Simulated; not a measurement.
# K2Sc2S4, r2SCAN: a self-consistent calculation at fixed positions

Program: an electronic-structure code (development build), plane waves with its own PAW datasets. The cell is a slab in vacuum. It was generated, and needn't be a real material.

## Input

Lengths are in Å, energies in eV and positions fractional. Keys for the starting density, mixing and convergence are left out.

```yaml
crystal:
  lattice:
    - [7.674734, 0.0, 0.0]
    - [-1.133266, 3.615266, 0.0]
    - [0.0, 0.0, 22.4520382]
  atoms:
    - { symbol: K, position: [0.040836, 0.708086, 0.44014861] }
    - { symbol: K, position: [0.116483, 0.154087, 0.59496933] }
    - { symbol: Sc, position: [0.516854, 0.416751, 0.37858478] }
    - { symbol: Sc, position: [0.579773, 0.881301, 0.51607931] }
    - { symbol: S, position: [0.718104, 0.981448, 0.41589617] }
    - { symbol: S, position: [0.777753, 0.506483, 0.5483535] }
    - { symbol: S, position: [0.348402, 0.300865, 0.47992691] }
    - { symbol: S, position: [0.424675, 0.801442, 0.62141522] }
kpoints:
  mp_grid: { grid: [3, 5, 1], shift: [0.0, 0.5, 0.0] }
magnetization:
  spin_polarized: false
scf:
  occupations: { method: fermi_dirac }
  lower_state_search: "off"
hamiltonian:
  pseudopotentials: { kind: paw }
  xc: r2scan
efield:
  axis: 3
  dipole_correction: true
  amplitude: -0.227
basis:
  ecutwfc: 500
```

## Result

- Free energy: -10999.1927 eV per cell, -1374.8991 eV per atom (its zero depends on the PAW datasets)
- Energy extrapolated to zero smearing: -10999.0919 eV per cell
- Valence electrons: 64
- k-points at the start of the run: 8
- Spin: not polarised

Electrons near each atom are the smooth valence density's integral over a sphere (radii in Å: K 1.40, Sc 1.40, S 1.32). The spheres may overlap, only waves up to 11 Å⁻¹ are summed, and the values aren't ionic charges.

| Atom | Electrons |
|---|---|
| K 1 | 7.88 |
| K 2 | 7.86 |
| Sc 3 | 9.42 |
| Sc 4 | 9.63 |
| S 5 | 5.46 |
| S 6 | 5.36 |
| S 7 | 5.39 |
| S 8 | 5.09 |

Long-wave Fourier components of the smooth valence density, as its integral over the cell times exp(-iG·r), in electrons:

| h k l | d, Å | Re | Im |
|---|---|---|---|
| 0 0 1 | 22.452 | -55.1 | -2.37 |
| 0 0 2 | 11.226 | 33.3 | 3.45 |
| 0 0 3 | 7.484 | -9.37 | -2.87 |
| 1 0 0 | 7.323 | -12.7 | 2.17 |
| 1 0 1 | 6.962 | 14.5 | 1.33 |
| 1 0 -1 | 6.962 | 5.39 | -6.62 |
| 1 0 2 | 6.134 | -9.90 | -1.60 |
| 1 0 -2 | 6.134 | 2.39 | 8.89 |
| 0 0 4 | 5.613 | -6.80 | 1.18 |
| 1 0 3 | 5.234 | 2.63 | -1.54 |
| 1 0 -3 | 5.234 | -4.56 | -7.01 |
| 0 0 5 | 4.490 | 11.3 | 0.70 |
| 1 0 4 | 4.455 | 2.64 | 6.55 |
| 1 0 -4 | 4.455 | -1.34 | 1.40 |

This state isn't known to be the ground state.
